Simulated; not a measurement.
# O6AuGd3, a composed functional: a self-consistent calculation at fixed positions

Program: an electronic-structure code (development build), plane waves with its own PAW datasets. The cell is disordered. It was generated, and needn't be a real material.

## Input

Lengths are in Å, energies in eV and positions fractional. Keys for the starting density, mixing and convergence are left out.

```yaml
crystal:
  lattice:
    - [5.824961, 1.094318, 0.479766]
    - [0.324601, 5.096918, 1.237063]
    - [0.317452, -0.450796, 5.062186]
  atoms:
    - { symbol: O, position: [0.662558, 0.721436, 0.148731] }
    - { symbol: O, position: [0.69101, 0.131293, 0.045593] }
    - { symbol: Au, position: [0.392724, 0.446664, 0.942285] }
    - { symbol: Gd, position: [0.792682, 0.013282, 0.579912] }
    - { symbol: O, position: [0.48504, 0.78685, 0.466787] }
    - { symbol: O, position: [0.568948, 0.410945, 0.295043] }
    - { symbol: Gd, position: [0.142075, 0.428981, 0.48209] }
    - { symbol: Gd, position: [0.164743, 0.998742, 0.034627] }
    - { symbol: O, position: [0.703129, 0.510957, 0.545599] }
    - { symbol: O, position: [0.469584, 0.091618, 0.282017] }
kpoints:
  mp_grid: { grid: [3, 4, 4], shift: [0.0, 0.5, 0.0] }
magnetization:
  spin_polarized: false
scf:
  occupations: { method: fermi_dirac, width: 0.0487 }
  lower_state_search: standard
hamiltonian:
  pseudopotentials: { kind: paw }
  xc: { exchange: r2scan, correlation: pbesol }
basis:
  ecutwfc: 500
```

## Result

- Free energy: -44628.0833 eV per cell, -4462.8083 eV per atom (its zero depends on the PAW datasets)
- Energy extrapolated to zero smearing: -44628.0494 eV per cell
- Valence electrons: 109
- k-points at the start of the run: 24
- Spin: not polarised

Electrons near each atom are the smooth valence density's integral over a sphere (radii in Å: O 0.95, Au 1.40, Gd 1.40). The spheres may overlap, only waves up to 11 Å⁻¹ are summed, and the values aren't ionic charges.

| Atom | Electrons |
|---|---|
| O 1 | 5.37 |
| O 2 | 5.58 |
| Au 3 | 18.03 |
| Gd 4 | 15.83 |
| O 5 | 5.45 |
| O 6 | 5.52 |
| Gd 7 | 15.91 |
| Gd 8 | 15.87 |
| O 9 | 5.56 |
| O 10 | 5.61 |

Long-wave Fourier components of the smooth valence density, as its integral over the cell times exp(-iG·r), in electrons:

| h k l | d, Å | Re | Im |
|---|---|---|---|
| 1 0 0 | 5.722 | -14.2 | -4.53 |
| 0 1 0 | 5.037 | -0.91 | -11.3 |
| 0 0 1 | 5.013 | -2.51 | -7.97 |
| 1 1 0 | 4.342 | 6.53 | 13.2 |
| 1 0 1 | 3.950 | -11.5 | -9.66 |
| 0 1 1 | 3.798 | 6.95 | -4.26 |
| 1 0 -1 | 3.613 | -7.39 | -24.0 |
| 1 1 1 | 3.611 | 9.16 | 3.51 |
| 1 -1 0 | 3.393 | 16.7 | 13.4 |
| 0 1 -1 | 3.350 | 6.31 | -0.01 |
| 1 1 -1 | 3.029 | 25.2 | -9.12 |
| 2 0 0 | 2.861 | -11.8 | -12.3 |
| 1 -1 -1 | 2.851 | 23.6 | -22.6 |
| 2 1 0 | 2.798 | -9.87 | 1.61 |

This state isn't known to be the ground state.
